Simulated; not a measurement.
# GdS2Rb, PBE with spin-orbit coupling: a self-consistent calculation at fixed positions

Program: an electronic-structure code (development build), plane waves with its own PAW datasets. The cell is strained, with displaced atoms. It was generated, and needn't be a real material.

## Input

Lengths are in Å, energies in eV and positions fractional. Keys for the starting density, mixing and convergence are left out.

```yaml
crystal:
  lattice:
    - [2.094634, 3.652417, 0.007625]
    - [-2.078888, 3.643325, 0.007619]
    - [-2.084126, 1.227753, 7.884117]
  atoms:
    - { symbol: Gd, position: [0.516761, 0.985655, 0.505404], spin: 7, spin_axis: [0.49749, 0.86747, 0.00181] }
    - { symbol: S, position: [0.217725, 0.532305, 0.697963] }
    - { symbol: S, position: [0.763368, 0.462753, 0.30291] }
    - { symbol: Rb, position: [0.01567, 0.004598, 0.997964] }
kpoints:
  mp_grid: { grid: [5, 5, 3], shift: [0.0, 0.0, 0.0] }
magnetization:
  noncollinear: true
  spin_orbit: true
scf:
  occupations: { method: methfessel_paxton, width: 0.0302 }
hamiltonian:
  pseudopotentials: { kind: paw_fr }
  xc: pbe
basis:
  ecutwfc: 420
```

## Result

- Free energy: -14421.7034 eV per cell, -3605.4259 eV per atom (its zero depends on the PAW datasets)
- Energy extrapolated to zero smearing: -14421.7034 eV per cell
- Valence electrons: 39
- k-points at the start of the run: 75
- Spin: spinor wavefunctions
- Total spin moment of the cell: about (0.5, 4.7, -5.1) μB

Electrons near each atom are the smooth valence density's integral over a sphere (radii in Å: Gd 1.40, S 1.32, Rb 1.40). The spheres may overlap, only waves up to 11 Å⁻¹ are summed, and the values aren't ionic charges. The spin moments are the program's own, under a smooth weight round each atom that overlaps its neighbours', so an atom can show some of a neighbour's spin and they needn't add up to the total.

| Atom | Electrons | Spin moment (x, y, z), μB |
|---|---|---|
| Gd 1 | 15.56 | 0.44, 4.43, -4.87 |
| S 2 | 5.34 | 0.00, 0.00, 0.00 |
| S 3 | 5.31 | 0.00, 0.00, 0.00 |
| Rb 4 | 7.47 | 0.00, 0.00, 0.00 |

Long-wave Fourier components of the smooth valence density, as its integral over the cell times exp(-iG·r), in electrons:

| h k l | d, Å | Re | Im |
|---|---|---|---|
| 0 0 1 | 7.881 | -12.0 | 0.64 |
| 0 0 2 | 3.941 | 11.8 | -0.68 |
| 1 1 0 | 3.603 | -6.24 | -0.42 |
| 1 0 0 | 3.588 | -5.66 | 0.80 |
| 0 1 1 | 3.575 | -5.90 | -0.74 |
| 1 1 1 | 3.490 | 10.0 | -1.62 |
| 1 0 -1 | 3.468 | 9.87 | -1.80 |
| 0 1 0 | 3.456 | 9.90 | 0.80 |
| 1 1 -1 | 3.099 | 20.2 | 0.01 |
| 1 0 1 | 3.096 | 19.9 | -1.55 |
| 0 1 2 | 3.087 | 20.1 | 0.27 |
| 1 1 2 | 2.894 | -3.31 | 0.63 |
| 1 0 -2 | 2.876 | -3.66 | 0.06 |
| 0 1 -1 | 2.869 | -3.42 | -1.36 |

This state isn't known to be the ground state.
